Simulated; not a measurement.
# ZnPtC6N6, r2SCAN: a self-consistent calculation at fixed positions

Program: an electronic-structure code (development build), plane waves with its own PAW datasets. The cell is disordered. It was generated, and needn't be a real material.

## Input

Lengths are in Å, energies in eV and positions fractional. Keys for the starting density, mixing and convergence are left out.

```yaml
crystal:
  lattice:
    - [7.246387, -0.796341, -1.266385]
    - [-0.882856, 5.976513, -0.422366]
    - [-2.07091, 0.179065, 8.098266]
  atoms:
    - { symbol: Zn, position: [0.964922, 0.178302, 0.520417] }
    - { symbol: Pt, position: [0.437382, 0.50533, 0.89219] }
    - { symbol: C, position: [0.148385, 0.180519, 0.055141] }
    - { symbol: C, position: [0.260333, 0.923819, 0.454962] }
    - { symbol: C, position: [0.072887, 0.712422, 0.983372] }
    - { symbol: C, position: [0.582078, 0.12153, 0.153816] }
    - { symbol: C, position: [0.756181, 0.389395, 0.723421] }
    - { symbol: C, position: [0.526398, 0.028377, 0.809972] }
    - { symbol: "N", position: [0.442751, 0.714343, 0.251081] }
    - { symbol: "N", position: [0.095414, 0.495827, 0.272592] }
    - { symbol: "N", position: [0.583517, 0.735136, 0.600443] }
    - { symbol: "N", position: [0.856149, 0.657106, 0.394705] }
    - { symbol: "N", position: [0.852798, 0.901769, 0.128266] }
    - { symbol: "N", position: [0.46806, 0.31459, 0.381341] }
kpoints:
  mp_grid: { grid: [3, 3, 3], shift: [0.5, 0.5, 0.5] }
magnetization:
  spin_polarized: false
scf:
  occupations: { method: fermi_dirac, width: 0.0245 }
  lower_state_search: "off"
hamiltonian:
  pseudopotentials: { kind: paw }
  xc: r2scan
basis:
  ecutwfc: 500
```

## Result

- Free energy: -19598.9984 eV per cell, -1399.9285 eV per atom (its zero depends on the PAW datasets)
- Energy extrapolated to zero smearing: -19598.9786 eV per cell
- Valence electrons: 84
- k-points at the start of the run: 14
- Spin: not polarised

Electrons near each atom are the smooth valence density's integral over a sphere (radii in Å: Zn 1.40, Pt 1.40, C 1.06, N 1.02). The spheres may overlap, only waves up to 11 Å⁻¹ are summed, and the values aren't ionic charges.

| Atom | Electrons |
|---|---|
| Zn 1 | 10.51 |
| Pt 2 | 16.33 |
| C 3 | 2.74 |
| C 4 | 2.73 |
| C 5 | 2.75 |
| C 6 | 2.75 |
| C 7 | 2.77 |
| C 8 | 2.78 |
| N 9 | 3.99 |
| N 10 | 4.00 |
| N 11 | 4.01 |
| N 12 | 4.00 |
| N 13 | 4.02 |
| N 14 | 4.00 |

Long-wave Fourier components of the smooth valence density, as its integral over the cell times exp(-iG·r), in electrons:

| h k l | d, Å | Re | Im |
|---|---|---|---|
| 0 0 1 | 7.567 | -0.26 | -2.21 |
| 1 0 0 | 6.506 | -8.94 | -1.27 |
| 1 0 -1 | 6.480 | -12.0 | 2.87 |
| 0 1 0 | 5.840 | -10.8 | -1.32 |
| 1 -1 0 | 5.063 | 13.3 | 12.4 |
| 0 1 -1 | 4.921 | -12.2 | 11.9 |
| 1 -1 -1 | 4.729 | 9.34 | -6.30 |
| 0 1 1 | 4.373 | -4.95 | -0.36 |
| 1 0 1 | 4.139 | -13.8 | -16.7 |
| 1 0 -2 | 4.119 | 1.07 | 11.6 |
| 1 1 -1 | 4.030 | -1.19 | 7.54 |
| 1 1 0 | 3.867 | 11.1 | -0.14 |
| 1 -1 1 | 3.828 | 2.92 | 3.75 |
| 0 0 2 | 3.783 | 7.97 | 10.1 |

This state isn't known to be the ground state.
